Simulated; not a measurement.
# Lu2Ni4, PBEsol: a self-consistent calculation at fixed positions

Program: an electronic-structure code (development build), plane waves with its own PAW datasets. The cell is a known structure type with other elements put in, then strained and with its atoms displaced. It was generated, and needn't be a real material.

## Input

Lengths are in Å, energies in eV and positions fractional. Keys for the starting density, mixing and convergence are left out.

```yaml
crystal:
  lattice:
    - [-0.067009, 3.476846, 3.52648]
    - [3.308871, 0.063407, 3.396063]
    - [3.515458, 3.553017, -0.14318]
  atoms:
    - { symbol: Lu, position: [0.996725, 0.996723, 0.985695] }
    - { symbol: Lu, position: [0.241896, 0.24855, 0.252815] }
    - { symbol: Ni, position: [0.618613, 0.636287, 0.629882] }
    - { symbol: Ni, position: [0.127312, 0.621384, 0.628568] }
    - { symbol: Ni, position: [0.634329, 0.620244, 0.122291] }
    - { symbol: Ni, position: [0.63472, 0.11338, 0.628836] }
kpoints:
  mp_grid: { grid: [5, 5, 4], shift: [0.0, 0.5, 0.5] }
magnetization:
  spin_polarized: false
scf:
  occupations: { method: fermi_dirac, width: 0.0117 }
  lower_state_search: "off"
hamiltonian:
  pseudopotentials: { kind: paw }
  xc: pbesol
basis:
  ecutwfc: 420
```

## Result

- Free energy: -52445.6715 eV per cell, -8740.9452 eV per atom (its zero depends on the PAW datasets)
- Energy extrapolated to zero smearing: -52445.6701 eV per cell
- Valence electrons: 122
- k-points at the start of the run: 50
- Spin: not polarised

Electrons near each atom are the smooth valence density's integral over a sphere (radii in Å: Lu 1.40, Ni 1.38). The spheres may overlap, only waves up to 11 Å⁻¹ are summed, and the values aren't ionic charges.

| Atom | Electrons |
|---|---|
| Lu 1 | 23.13 |
| Lu 2 | 23.09 |
| Ni 3 | 17.97 |
| Ni 4 | 17.95 |
| Ni 5 | 17.94 |
| Ni 6 | 18.00 |

Long-wave Fourier components of the smooth valence density, as its integral over the cell times exp(-iG·r), in electrons:

| h k l | d, Å | Re | Im |
|---|---|---|---|
| 0 0 1 | 4.189 | -1.12 | 4.57 |
| 1 0 0 | 4.068 | 0.01 | 2.86 |
| 1 1 1 | 3.967 | -2.58 | 0.51 |
| 0 1 0 | 3.869 | -0.68 | 3.21 |
| 1 1 0 | 3.525 | -1.14 | -0.34 |
| 1 0 1 | 3.481 | -0.05 | 1.47 |
| 0 1 1 | 3.436 | -2.97 | 2.25 |
| 1 0 -1 | 2.562 | 30.9 | 1.26 |
| 1 1 2 | 2.496 | 30.0 | 3.88 |
| 0 1 -1 | 2.478 | 30.2 | -1.93 |
| 2 1 1 | 2.475 | 29.9 | 2.54 |
| 1 -1 0 | 2.398 | 29.4 | 2.93 |
| 1 2 1 | 2.369 | 29.1 | 4.12 |
| 1 1 -1 | 2.175 | 30.6 | -29.8 |

This state isn't known to be the ground state.
